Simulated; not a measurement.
# Pt2Ge2, a composed functional: a self-consistent calculation at fixed positions

Program: an electronic-structure code (development build), plane waves with its own PAW datasets. The cell is a known structure type with other elements put in, at an estimated volume. It was generated, and needn't be a real material.

## Input

Lengths are in Å, energies in eV and positions fractional. Keys for the starting density, mixing and convergence are left out.

```yaml
crystal:
  lattice:
    - [1.908507, 3.305626, 0.0]
    - [-1.908507, 3.305626, 0.0]
    - [0.0, 0.0, 5.057312]
  atoms:
    - { symbol: Pt, position: [0.0, 0.0, 0.0] }
    - { symbol: Pt, position: [0.0, 0.0, 0.5] }
    - { symbol: Ge, position: [0.33333, 0.33334, 0.25] }
    - { symbol: Ge, position: [0.66666, 0.66667, 0.75] }
kpoints:
  mp_grid: { grid: [5, 5, 4], shift: [0.0, 0.0, 0.5] }
magnetization:
  spin_polarized: false
scf:
  occupations: { method: fermi_dirac, width: 0.1155 }
  lower_state_search: "off"
hamiltonian:
  pseudopotentials: { kind: paw }
  xc: { exchange: { slater: 0.29, rpw86: 0.71 }, correlation: pbe }
basis:
  ecutwfc: 420
```

## Result

- Free energy: -33511.9228 eV per cell, -8377.9807 eV per atom (its zero depends on the PAW datasets)
- Energy extrapolated to zero smearing: -33511.8969 eV per cell
- Valence electrons: 64
- k-points at the start of the run: 10
- Spin: not polarised

Electrons near each atom are the smooth valence density's integral over a sphere (radii in Å: Pt 1.40, Ge 1.40). The spheres may overlap, only waves up to 11 Å⁻¹ are summed, and the values aren't ionic charges.

| Atom | Electrons |
|---|---|
| Pt 1 | 17.47 |
| Pt 2 | 17.47 |
| Ge 3 | 13.25 |
| Ge 4 | 13.25 |

Long-wave Fourier components of the smooth valence density, as its integral over the cell times exp(-iG·r), in electrons:

| h k l | d, Å | Re | Im |
|---|---|---|---|
| 0 1 0 | 3.306 | 13.4 | 0.00 |
| 1 0 0 | 3.306 | 13.4 | 0.00 |
| 1 1 0 | 3.306 | 13.4 | 0.00 |
| 0 1 1 | 2.767 | -15.9 | 0.00 |
| 0 1 -1 | 2.767 | 15.9 | 0.00 |
| 1 0 1 | 2.767 | -15.9 | 0.00 |
| 1 0 -1 | 2.767 | 15.9 | 0.00 |
| 1 1 1 | 2.767 | 15.9 | 0.00 |
| 1 1 -1 | 2.767 | -15.9 | 0.00 |
| 0 0 2 | 2.529 | 0.75 | 0.00 |
| 0 1 2 | 2.008 | 20.1 | 0.00 |
| 0 1 -2 | 2.008 | 20.1 | 0.00 |
| 1 0 2 | 2.008 | 20.1 | 0.00 |
| 1 0 -2 | 2.008 | 20.1 | 0.00 |

This state isn't known to be the ground state.
